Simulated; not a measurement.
# Y3Sb3Mg3, PBE: a self-consistent calculation at fixed positions

Program: an electronic-structure code (development build), plane waves with its own PAW datasets. The cell is a known structure type with other elements put in, at an estimated volume. It was generated, and needn't be a real material.

## Input

Lengths are in Å, energies in eV and positions fractional. Keys for the starting density, mixing and convergence are left out.

```yaml
crystal:
  lattice:
    - [3.821828, 6.619598, 0.0]
    - [-3.821828, 6.619598, 0.0]
    - [0.0, 0.0, 4.648404]
  atoms:
    - { symbol: "Y", position: [0.57308, 0.42692, 0.5] }
    - { symbol: "Y", position: [0.42692, 0.0, 0.5] }
    - { symbol: "Y", position: [0.0, 0.57308, 0.5] }
    - { symbol: Sb, position: [0.3333, 0.3334, 0.0] }
    - { symbol: Sb, position: [0.6667, 0.6666, 0.0] }
    - { symbol: Sb, position: [0.0, 0.0, 0.5] }
    - { symbol: Mg, position: [0.2443, 0.7557, 0.0] }
    - { symbol: Mg, position: [0.7557, 0.0, 0.0] }
    - { symbol: Mg, position: [0.0, 0.2443, 0.0] }
kpoints:
  mp_grid: { grid: [3, 3, 4], shift: [0.0, 0.0, 0.0] }
magnetization:
  spin_polarized: false
scf:
  occupations: { method: fermi_dirac }
  lower_state_search: "off"
hamiltonian:
  pseudopotentials: { kind: paw }
  xc: pbe
basis:
  ecutwfc: 420
```

## Result

- Free energy: -36776.0420 eV per cell, -4086.2269 eV per atom (its zero depends on the PAW datasets)
- Energy extrapolated to zero smearing: -36775.9216 eV per cell
- Valence electrons: 108
- k-points at the start of the run: 12
- Spin: not polarised

Electrons near each atom are the smooth valence density's integral over a sphere (radii in Å: Y 1.40, Sb 1.40, Mg 1.40). The spheres may overlap, only waves up to 11 Å⁻¹ are summed, and the values aren't ionic charges.

| Atom | Electrons |
|---|---|
| Y 1 | 8.83 |
| Y 2 | 8.83 |
| Y 3 | 8.83 |
| Sb 4 | 13.22 |
| Sb 5 | 13.22 |
| Sb 6 | 13.17 |
| Mg 7 | 8.93 |
| Mg 8 | 8.93 |
| Mg 9 | 8.93 |

Long-wave Fourier components of the smooth valence density, as its integral over the cell times exp(-iG·r), in electrons:

| h k l | d, Å | Re | Im |
|---|---|---|---|
| 0 1 0 | 6.620 | 2.48 | 0.00 |
| 1 0 0 | 6.620 | 2.50 | 0.00 |
| 1 1 0 | 6.620 | 2.50 | 0.00 |
| 0 0 1 | 4.648 | 13.8 | 0.00 |
| 1 2 0 | 3.822 | 16.7 | 3.85 |
| 1 -1 0 | 3.822 | 16.7 | 3.85 |
| 2 1 0 | 3.822 | 16.7 | -3.85 |
| 0 1 1 | 3.804 | -7.56 | 0.00 |
| 0 1 -1 | 3.804 | -7.56 | 0.00 |
| 1 0 1 | 3.804 | -7.54 | 0.00 |
| 1 0 -1 | 3.804 | -7.54 | 0.00 |
| 1 1 1 | 3.804 | -7.54 | 0.00 |
| 1 1 -1 | 3.804 | -7.54 | 0.00 |
| 0 2 0 | 3.310 | 5.44 | 0.00 |

This state isn't known to be the ground state.
